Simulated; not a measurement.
# Ca3NaCr2Cl6, PBE: a self-consistent calculation at fixed positions

Program: an electronic-structure code (development build), plane waves with its own PAW datasets. The cell is a crystal's, with a point defect. It was generated, and needn't be a real material.

## Input

Lengths are in Å, energies in eV and positions fractional. Keys for the starting density, mixing and convergence are left out.

```yaml
crystal:
  lattice:
    - [6.325314, -0.006979, -0.007287]
    - [2.835252, 5.868556, -0.031669]
    - [2.74769, 1.058874, 6.706898]
  atoms:
    - { symbol: Ca, position: [0.351129, 0.037692, 0.812748] }
    - { symbol: Na, position: [0.634205, 0.931047, 0.209917] }
    - { symbol: Ca, position: [0.084409, 0.688828, 0.671478] }
    - { symbol: Ca, position: [0.902693, 0.333486, 0.319111] }
    - { symbol: Cr, position: [0.376326, 0.56301, 0.165424] }
    - { symbol: Cr, position: [0.650793, 0.438624, 0.808618] }
    - { symbol: Cl, position: [0.120348, 0.854012, 0.250587] }
    - { symbol: Cl, position: [0.865051, 0.139893, 0.780359] }
    - { symbol: Cl, position: [0.299848, 0.406619, 0.004847] }
    - { symbol: Cl, position: [0.713064, 0.594013, 0.967958] }
    - { symbol: Cl, position: [0.397498, 0.362357, 0.418603] }
    - { symbol: Cl, position: [0.577021, 0.665507, 0.597743] }
kpoints:
  mp_grid: { grid: [4, 3, 3], shift: [0.5, 0.0, 0.0] }
magnetization:
  spin_polarized: false
scf:
  occupations: { method: gaussian, width: 0.0313 }
  lower_state_search: "off"
hamiltonian:
  pseudopotentials: { kind: paw }
  xc: pbe
basis:
  ecutwfc: 420
```

## Result

- Free energy: -20172.1808 eV per cell, -1681.0151 eV per atom (its zero depends on the PAW datasets)
- Energy extrapolated to zero smearing: -20172.1769 eV per cell
- Valence electrons: 109
- k-points at the start of the run: 18
- Spin: not polarised

Electrons near each atom are the smooth valence density's integral over a sphere (radii in Å: Ca 1.40, Na 1.40, Cr 1.40, Cl 1.28). The spheres may overlap, only waves up to 11 Å⁻¹ are summed, and the values aren't ionic charges.

| Atom | Electrons |
|---|---|
| Ca 1 | 8.43 |
| Na 2 | 8.22 |
| Ca 3 | 8.48 |
| Ca 4 | 8.43 |
| Cr 5 | 15.11 |
| Cr 6 | 15.72 |
| Cl 7 | 6.53 |
| Cl 8 | 6.75 |
| Cl 9 | 6.59 |
| Cl 10 | 6.73 |
| Cl 11 | 6.58 |
| Cl 12 | 6.79 |

Long-wave Fourier components of the smooth valence density, as its integral over the cell times exp(-iG·r), in electrons:

| h k l | d, Å | Re | Im |
|---|---|---|---|
| 0 0 1 | 6.715 | 11.6 | 2.11 |
| 0 1 0 | 5.804 | -24.1 | 2.88 |
| 1 0 0 | 5.457 | -17.2 | 1.12 |
| 1 1 1 | 5.080 | 13.4 | -0.35 |
| 1 0 1 | 4.998 | -19.8 | 0.43 |
| 1 1 0 | 4.995 | 18.1 | -3.00 |
| 0 1 1 | 4.763 | -1.17 | -1.19 |
| 0 1 -1 | 4.095 | -8.41 | 0.01 |
| 1 0 -1 | 3.740 | -1.04 | -0.98 |
| 1 1 2 | 3.497 | 2.18 | 1.91 |
| 1 1 -1 | 3.415 | -8.09 | -2.96 |
| 1 -1 0 | 3.401 | 4.16 | 0.29 |
| 0 0 2 | 3.358 | -26.8 | 0.92 |
| 1 0 2 | 3.318 | -12.1 | -2.45 |

This state isn't known to be the ground state.
